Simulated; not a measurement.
# SnPd2Tb, a composed functional: a self-consistent calculation at fixed positions

Program: an electronic-structure code (development build), plane waves with its own PAW datasets. The cell is a slab in vacuum. It was generated, and needn't be a real material.

## Input

Lengths are in Å, energies in eV and positions fractional. Keys for the starting density, mixing and convergence are left out.

```yaml
crystal:
  lattice:
    - [4.576113, 0.0, 0.0]
    - [2.53702, -4.143533, 0.0]
    - [0.0, 0.0, 19.81368979]
  atoms:
    - { symbol: Sn, position: [0.100068, 0.121573, 0.47609155] }
    - { symbol: Pd, position: [0.438401, 0.467272, 0.52749862] }
    - { symbol: Pd, position: [0.780978, 0.795576, 0.42899632] }
    - { symbol: Tb, position: [0.74997, 0.784322, 0.57100368] }
kpoints:
  mp_grid: { grid: [5, 4, 1], shift: [0.5, 0.5, 0.0] }
magnetization:
  spin_polarized: false
scf:
  occupations: { method: fermi_dirac }
hamiltonian:
  pseudopotentials: { kind: paw }
  xc: { exchange: r2scan, correlation: pbesol }
efield:
  axis: 3
  dipole_correction: true
basis:
  ecutwfc: 500
```

## Result

- Free energy: -29998.5177 eV per cell, -7499.6294 eV per atom (its zero depends on the PAW datasets)
- Energy extrapolated to zero smearing: -29998.4235 eV per cell
- Valence electrons: 69
- k-points at the start of the run: 10
- Spin: not polarised

Electrons near each atom are the smooth valence density's integral over a sphere (radii in Å: Sn 1.40, Pd 1.40, Tb 1.40). The spheres may overlap, only waves up to 11 Å⁻¹ are summed, and the values aren't ionic charges.

| Atom | Electrons |
|---|---|
| Sn 1 | 12.23 |
| Pd 2 | 17.35 |
| Pd 3 | 17.15 |
| Tb 4 | 16.82 |

Long-wave Fourier components of the smooth valence density, as its integral over the cell times exp(-iG·r), in electrons:

| h k l | d, Å | Re | Im |
|---|---|---|---|
| 0 0 1 | 19.814 | -64.2 | 1.34 |
| 0 0 2 | 9.907 | 51.0 | -2.44 |
| 0 0 3 | 6.605 | -33.0 | 3.20 |
| 0 0 4 | 4.953 | 14.6 | -3.67 |
| 0 1 0 | 4.144 | 0.36 | 17.3 |
| 1 1 0 | 4.106 | -12.5 | 7.49 |
| 0 1 1 | 4.056 | -0.36 | -18.6 |
| 0 1 -1 | 4.056 | 0.71 | -10.7 |
| 1 1 1 | 4.021 | 8.79 | -5.16 |
| 1 1 -1 | 4.021 | 11.5 | -7.85 |
| 0 0 5 | 3.963 | 0.74 | 3.87 |
| 1 0 0 | 3.903 | -2.28 | 16.1 |
| 1 0 1 | 3.829 | 2.44 | -18.0 |
| 1 0 -1 | 3.829 | 2.36 | -9.00 |

This state isn't known to be the ground state.
